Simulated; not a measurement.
# Ag2Yb2, PBE with spin-orbit coupling: a self-consistent calculation at fixed positions

Program: an electronic-structure code (development build), plane waves with its own PAW datasets. The cell is strained, with displaced atoms. It was generated, and needn't be a real material.

## Input

Lengths are in Å, energies in eV and positions fractional. Keys for the starting density, mixing and convergence are left out.

```yaml
crystal:
  lattice:
    - [3.769661, -0.03747, -3.765003]
    - [-0.004304, 3.713443, 0.033166]
    - [3.762743, 0.028862, 3.758085]
  atoms:
    - { symbol: Ag, position: [0.059545, 0.912185, 0.988619] }
    - { symbol: Ag, position: [0.480645, 0.069329, 0.505488] }
    - { symbol: Yb, position: [0.964429, 0.442405, 0.500413] }
    - { symbol: Yb, position: [0.481929, 0.461344, 0.98094] }
kpoints:
  mp_grid: { grid: [4, 5, 4], shift: [0.0, 0.5, 0.5] }
magnetization:
  noncollinear: true
  spin_orbit: true
scf:
  occupations: { method: cold, width: 0.0204 }
hamiltonian:
  pseudopotentials: { kind: paw_fr }
  xc: pbe
basis:
  ecutwfc: 420
```

## Result

- Free energy: -42808.5954 eV per cell, -10702.1489 eV per atom (its zero depends on the PAW datasets)
- Energy extrapolated to zero smearing: -42808.5952 eV per cell
- Valence electrons: 86
- k-points at the start of the run: 40
- Spin: spinor wavefunctions, with every site's spin moment under 0.01 μB

Electrons near each atom are the smooth valence density's integral over a sphere (radii in Å: Ag 1.40, Yb 1.40). The spheres may overlap, only waves up to 11 Å⁻¹ are summed, and the values aren't ionic charges.

| Atom | Electrons |
|---|---|
| Ag 1 | 18.06 |
| Ag 2 | 18.06 |
| Yb 3 | 21.96 |
| Yb 4 | 22.00 |

Long-wave Fourier components of the smooth valence density, as its integral over the cell times exp(-iG·r), in electrons:

| h k l | d, Å | Re | Im |
|---|---|---|---|
| 1 0 0 | 5.327 | -1.42 | -5.83 |
| 0 0 1 | 5.318 | -0.18 | 4.30 |
| 1 0 1 | 3.766 | -7.50 | -11.4 |
| 1 0 -1 | 3.761 | -8.85 | -8.04 |
| 0 1 0 | 3.713 | -9.50 | -9.42 |
| 1 -1 0 | 3.067 | -3.17 | -16.9 |
| 0 1 1 | 3.060 | -0.98 | 13.3 |
| 0 1 -1 | 3.029 | -1.38 | 14.7 |
| 1 1 0 | 3.026 | 2.15 | 2.86 |
| 1 -1 -1 | 2.666 | 45.5 | -9.04 |
| 2 0 0 | 2.664 | 48.0 | 4.96 |
| 0 0 2 | 2.659 | 52.7 | 4.37 |
| 1 -1 1 | 2.647 | 47.5 | -5.17 |
| 1 1 1 | 2.641 | 47.7 | 14.2 |

This state isn't known to be the ground state.
